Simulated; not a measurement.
# OsO2H2, HSE06: a self-consistent calculation at fixed positions

Program: an electronic-structure code (development build), plane waves with its own PAW datasets. The system is an isolated atom, molecule or cluster in a periodic box.

## Input

Lengths are in Å, energies in eV and positions fractional. Keys for the starting density, mixing and convergence are left out.

```yaml
crystal:
  lattice:
    - [15.196657, 0.0, 0.0]
    - [0.0, 12.035703, 0.0]
    - [0.0, 0.0, 11.946351]
  atoms:
    - { symbol: Os, position: [0.4841911, 0.464671043, 0.515880774] }
    - { symbol: O, position: [0.353876176, 0.493012041, 0.472977997] }
    - { symbol: H, position: [0.344163908, 0.565447832, 0.437802379] }
    - { symbol: O, position: [0.61657079, 0.434552168, 0.562197621] }
    - { symbol: H, position: [0.655836092, 0.494681564, 0.544162758] }
kpoints:
  mp_grid: { grid: [1, 1, 1], shift: [0, 0, 0] }
magnetization:
  spin_polarized: false
scf:
  occupations: { method: fermi_dirac }
hamiltonian:
  pseudopotentials: { kind: paw }
  xc: hse06
basis:
  ecutwfc: 420
```

## Result

- Free energy: -12543.7827 eV per cell, -2508.7565 eV per atom (its zero depends on the PAW datasets)
- Valence electrons: 30
- k-points at the start of the run: 1
- Spin: not polarised

Electrons near each atom are the smooth valence density's integral over a sphere (radii in Å: Os 1.40, O 0.95, H 0.66). The spheres may overlap, only waves up to 11 Å⁻¹ are summed, and the values aren't ionic charges.

| Atom | Electrons |
|---|---|
| Os 1 | 14.16 |
| O 2 | 5.74 |
| H 3 | 1.01 |
| O 4 | 5.75 |
| H 5 | 1.05 |

Long-wave Fourier components of the smooth valence density, as its integral over the cell times exp(-iG·r), in electrons:

| h k l | d, Å | Re | Im |
|---|---|---|---|
| 1 0 0 | 15.197 | -24.6 | -2.29 |
| 0 1 0 | 12.036 | -28.1 | -5.84 |
| 0 0 1 | 11.946 | -28.3 | 2.76 |
| 1 1 0 | 9.435 | 24.3 | 7.52 |
| 1 -1 0 | 9.435 | 21.6 | -2.56 |
| 1 0 1 | 9.392 | 20.6 | -0.09 |
| 1 0 -1 | 9.392 | 25.8 | 4.95 |
| 0 1 1 | 8.479 | 27.8 | 3.00 |
| 0 1 -1 | 8.479 | 25.2 | 7.91 |
| 2 0 0 | 7.598 | 12.5 | 2.57 |
| 1 1 1 | 7.404 | -21.5 | -4.48 |
| 1 1 -1 | 7.404 | -24.3 | -10.2 |
| 1 -1 1 | 7.404 | -17.1 | 3.85 |
| 1 -1 -1 | 7.404 | -23.9 | 0.43 |

A later search on this cell and these settings reached a state 38 meV per atom lower, so the state above isn't the ground state.
